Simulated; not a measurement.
# CoV2O6, r2SCAN: a self-consistent calculation at fixed positions

Program: an electronic-structure code (development build), plane waves with its own PAW datasets. The cell is disordered. It was generated, and needn't be a real material.

## Input

Lengths are in Å, energies in eV and positions fractional. Keys for the starting density, mixing and convergence are left out.

```yaml
crystal:
  lattice:
    - [3.897988, -0.222369, 0.714819]
    - [-0.484577, 5.449435, -0.127839]
    - [-0.439392, -0.49072, 5.365244]
  atoms:
    - { symbol: Co, position: [0.142116, 0.026666, 0.727452] }
    - { symbol: V, position: [0.250871, 0.28777, 0.279046] }
    - { symbol: V, position: [0.73371, 0.425, 0.723484] }
    - { symbol: O, position: [0.266596, 0.807938, 0.128005] }
    - { symbol: O, position: [0.582389, 0.849249, 0.846417] }
    - { symbol: O, position: [0.751359, 0.137317, 0.040318] }
    - { symbol: O, position: [0.96488, 0.71344, 0.402445] }
    - { symbol: O, position: [0.688448, 0.89658, 0.262831] }
    - { symbol: O, position: [0.305692, 0.652861, 0.590462] }
kpoints:
  mp_grid: { grid: [5, 4, 4], shift: [0.0, 0.5, 0.5] }
magnetization:
  spin_polarized: false
scf:
  occupations: { method: fermi_dirac, width: 0.0109 }
  lower_state_search: "off"
hamiltonian:
  pseudopotentials: { kind: paw }
  xc: r2scan
basis:
  ecutwfc: 500
```

## Result

- Free energy: -14350.7975 eV per cell, -1594.5331 eV per atom (its zero depends on the PAW datasets)
- Energy extrapolated to zero smearing: -14350.7947 eV per cell
- Valence electrons: 79
- k-points at the start of the run: 40
- Spin: not polarised

Electrons near each atom are the smooth valence density's integral over a sphere (radii in Å: Co 1.39, V 1.40, O 0.95). The spheres may overlap, only waves up to 11 Å⁻¹ are summed, and the values aren't ionic charges.

| Atom | Electrons |
|---|---|
| Co 1 | 16.05 |
| V 2 | 11.37 |
| V 3 | 11.44 |
| O 4 | 5.28 |
| O 5 | 5.36 |
| O 6 | 5.43 |
| O 7 | 5.36 |
| O 8 | 5.29 |
| O 9 | 5.41 |

Long-wave Fourier components of the smooth valence density, as the integral over the cell of the density times exp(-iG·r), in electrons:

| h k l | d, Å | Re | Im |
|---|---|---|---|
| 0 1 0 | 5.390 | 11.4 | 0.24 |
| 0 0 1 | 5.353 | -3.42 | 8.75 |
| 0 1 -1 | 3.987 | 8.76 | -5.88 |
| 1 0 0 | 3.910 | 4.20 | -7.41 |
| 0 1 1 | 3.634 | 8.79 | 0.10 |
| 1 -1 0 | 3.394 | 5.39 | -4.76 |
| 1 0 1 | 3.302 | -9.44 | 9.26 |
| 1 -1 1 | 3.062 | 7.17 | 6.26 |
| 1 0 -1 | 3.030 | -2.01 | 3.79 |
| 1 1 0 | 2.977 | 4.35 | -9.57 |
| 1 -1 -1 | 2.705 | -18.9 | 6.33 |
| 0 2 0 | 2.695 | -0.15 | 6.28 |
| 0 0 2 | 2.677 | -24.1 | -4.63 |
| 1 1 1 | 2.621 | 23.8 | 15.4 |

This state isn't known to be the ground state. Spin polarisation was switched off, and a magnetic state may lie much lower.
